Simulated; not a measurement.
# Yb4Rh4In4, PBE: a self-consistent calculation at fixed positions

Program: an electronic-structure code (development build), plane waves with its own PAW datasets. The cell matches entry 1534750 of the Crystallography Open Database, at 1.046 times its volume per atom.

## Input

Lengths are in Å, energies in eV and positions fractional. Keys for the starting density, mixing and convergence are left out.

```yaml
crystal:
  lattice:
    - [7.032992, 0.0, 0.0]
    - [0.0, 4.203149, 0.0]
    - [0.0, 0.0, 8.61742]
  atoms:
    - { symbol: Yb, position: [0.03783, 0.25, 0.82389] }
    - { symbol: Yb, position: [0.46217, 0.75, 0.32389] }
    - { symbol: Yb, position: [0.53783, 0.25, 0.67611] }
    - { symbol: Yb, position: [0.96217, 0.75, 0.17611] }
    - { symbol: Rh, position: [0.747, 0.25, 0.36568] }
    - { symbol: Rh, position: [0.753, 0.75, 0.86568] }
    - { symbol: Rh, position: [0.247, 0.25, 0.13432] }
    - { symbol: Rh, position: [0.253, 0.75, 0.63432] }
    - { symbol: In, position: [0.1425, 0.25, 0.441] }
    - { symbol: In, position: [0.3575, 0.75, 0.941] }
    - { symbol: In, position: [0.6425, 0.25, 0.059] }
    - { symbol: In, position: [0.8575, 0.75, 0.559] }
kpoints:
  mp_grid: { grid: [3, 4, 2], shift: [0.0, 0.0, 0.5] }
magnetization:
  spin_polarized: false
scf:
  occupations: { method: fermi_dirac }
  lower_state_search: "off"
hamiltonian:
  pseudopotentials: { kind: paw }
  xc: pbe
basis:
  ecutwfc: 420
```

## Result

- Free energy: -103190.5038 eV per cell, -8599.2087 eV per atom (its zero depends on the PAW datasets)
- Energy extrapolated to zero smearing: -103190.1972 eV per cell
- Valence electrons: 216
- k-points at the start of the run: 6
- Spin: not polarised

Electrons near each atom are the smooth valence density's integral over a sphere (radii in Å: Yb 1.40, Rh 1.40, In 1.40). The spheres may overlap, only waves up to 11 Å⁻¹ are summed, and the values aren't ionic charges.

| Atom | Electrons |
|---|---|
| Yb 1 | 22.07 |
| Yb 2 | 22.07 |
| Yb 3 | 22.07 |
| Yb 4 | 22.07 |
| Rh 5 | 16.29 |
| Rh 6 | 16.29 |
| Rh 7 | 16.29 |
| Rh 8 | 16.29 |
| In 9 | 11.61 |
| In 10 | 11.61 |
| In 11 | 11.61 |
| In 12 | 11.61 |

Long-wave Fourier components of the smooth valence density, as its integral over the cell times exp(-iG·r), in electrons:

| h k l | d, Å | Re | Im |
|---|---|---|---|
| 1 0 1 | 5.449 | 12.1 | 0.00 |
| 1 0 -1 | 5.449 | 12.1 | 0.00 |
| 0 0 2 | 4.309 | -24.4 | 0.00 |
| 0 1 1 | 3.778 | 15.1 | 0.00 |
| 0 1 -1 | 3.778 | -15.1 | 0.00 |
| 1 0 2 | 3.674 | -17.1 | 0.00 |
| 1 0 -2 | 3.674 | 17.1 | 0.00 |
| 2 0 0 | 3.517 | 7.52 | 0.00 |
| 1 1 1 | 3.328 | -14.3 | 0.00 |
| 1 1 -1 | 3.328 | -14.3 | 0.00 |
| 1 -1 1 | 3.328 | 14.3 | 0.00 |
| 1 -1 -1 | 3.328 | 14.3 | 0.00 |
| 2 0 1 | 3.256 | 15.4 | 0.00 |
| 2 0 -1 | 3.256 | -15.4 | 0.00 |

This state isn't known to be the ground state.
